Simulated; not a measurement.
# Ge4Ba4Pt4, a composed functional: a self-consistent calculation at fixed positions

Program: an electronic-structure code (development build), plane waves with its own PAW datasets. The cell is strained, with displaced atoms. It was generated, and needn't be a real material.

## Input

Lengths are in Å, energies in eV and positions fractional. Keys for the starting density, mixing and convergence are left out.

```yaml
crystal:
  lattice:
    - [6.952925, -0.021584, -0.076008]
    - [-0.021584, 6.855197, 0.008066]
    - [-0.076008, 0.008066, 6.825977]
  atoms:
    - { symbol: Ge, position: [0.862006, 0.867385, 0.831623] }
    - { symbol: Ge, position: [0.652501, 0.146838, 0.32233] }
    - { symbol: Ge, position: [0.350504, 0.639785, 0.155924] }
    - { symbol: Ge, position: [0.149812, 0.367815, 0.657174] }
    - { symbol: Ba, position: [0.121555, 0.121583, 0.140742] }
    - { symbol: Ba, position: [0.377474, 0.871642, 0.615657] }
    - { symbol: Ba, position: [0.645428, 0.353267, 0.8745] }
    - { symbol: Ba, position: [0.879169, 0.653253, 0.359803] }
    - { symbol: Pt, position: [0.384383, 0.412405, 0.410897] }
    - { symbol: Pt, position: [0.103222, 0.592551, 0.91658] }
    - { symbol: Pt, position: [0.925681, 0.090605, 0.58533] }
    - { symbol: Pt, position: [0.586518, 0.8983, 0.097756] }
kpoints:
  mp_grid: { grid: [3, 3, 3], shift: [0.0, 0.5, 0.5] }
magnetization:
  spin_polarized: false
scf:
  occupations: { method: gaussian, width: 0.2252 }
  lower_state_search: "off"
hamiltonian:
  pseudopotentials: { kind: paw }
  xc: { exchange: { slater: 0.51, rpbe: 0.49 }, correlation: lyp }
basis:
  ecutwfc: 420
```

## Result

- Free energy: -89594.8080 eV per cell, -7466.2340 eV per atom (its zero depends on the PAW datasets)
- Energy extrapolated to zero smearing: -89594.7682 eV per cell
- Valence electrons: 168
- k-points at the start of the run: 14
- Spin: not polarised

Electrons near each atom are the smooth valence density's integral over a sphere (radii in Å: Ge 1.40, Ba 1.40, Pt 1.40). The spheres may overlap, only waves up to 11 Å⁻¹ are summed, and the values aren't ionic charges.

| Atom | Electrons |
|---|---|
| Ge 1 | 13.10 |
| Ge 2 | 13.08 |
| Ge 3 | 13.32 |
| Ge 4 | 13.22 |
| Ba 5 | 7.38 |
| Ba 6 | 7.36 |
| Ba 7 | 7.35 |
| Ba 8 | 7.36 |
| Pt 9 | 17.07 |
| Pt 10 | 17.07 |
| Pt 11 | 17.08 |
| Pt 12 | 17.07 |

Long-wave Fourier components of the smooth valence density, as its integral over the cell times exp(-iG·r), in electrons:

| h k l | d, Å | Re | Im |
|---|---|---|---|
| 1 0 0 | 6.952 | 3.28 | -4.64 |
| 0 1 0 | 6.855 | 0.70 | 1.46 |
| 0 0 1 | 6.825 | 0.00 | -3.22 |
| 1 0 -1 | 4.925 | -2.98 | -35.2 |
| 1 -1 0 | 4.896 | 0.53 | 42.1 |
| 1 1 0 | 4.866 | 1.90 | 39.2 |
| 0 1 1 | 4.842 | 0.02 | 32.8 |
| 0 1 -1 | 4.831 | -1.66 | 33.5 |
| 1 0 1 | 4.817 | -1.93 | 40.1 |
| 1 -1 -1 | 4.011 | -21.1 | -8.85 |
| 1 1 -1 | 3.988 | -12.7 | 5.65 |
| 1 -1 1 | 3.946 | -18.1 | 6.18 |
| 1 1 1 | 3.936 | -12.4 | -4.53 |
| 2 0 0 | 3.476 | 5.62 | 0.00 |

This state isn't known to be the ground state.
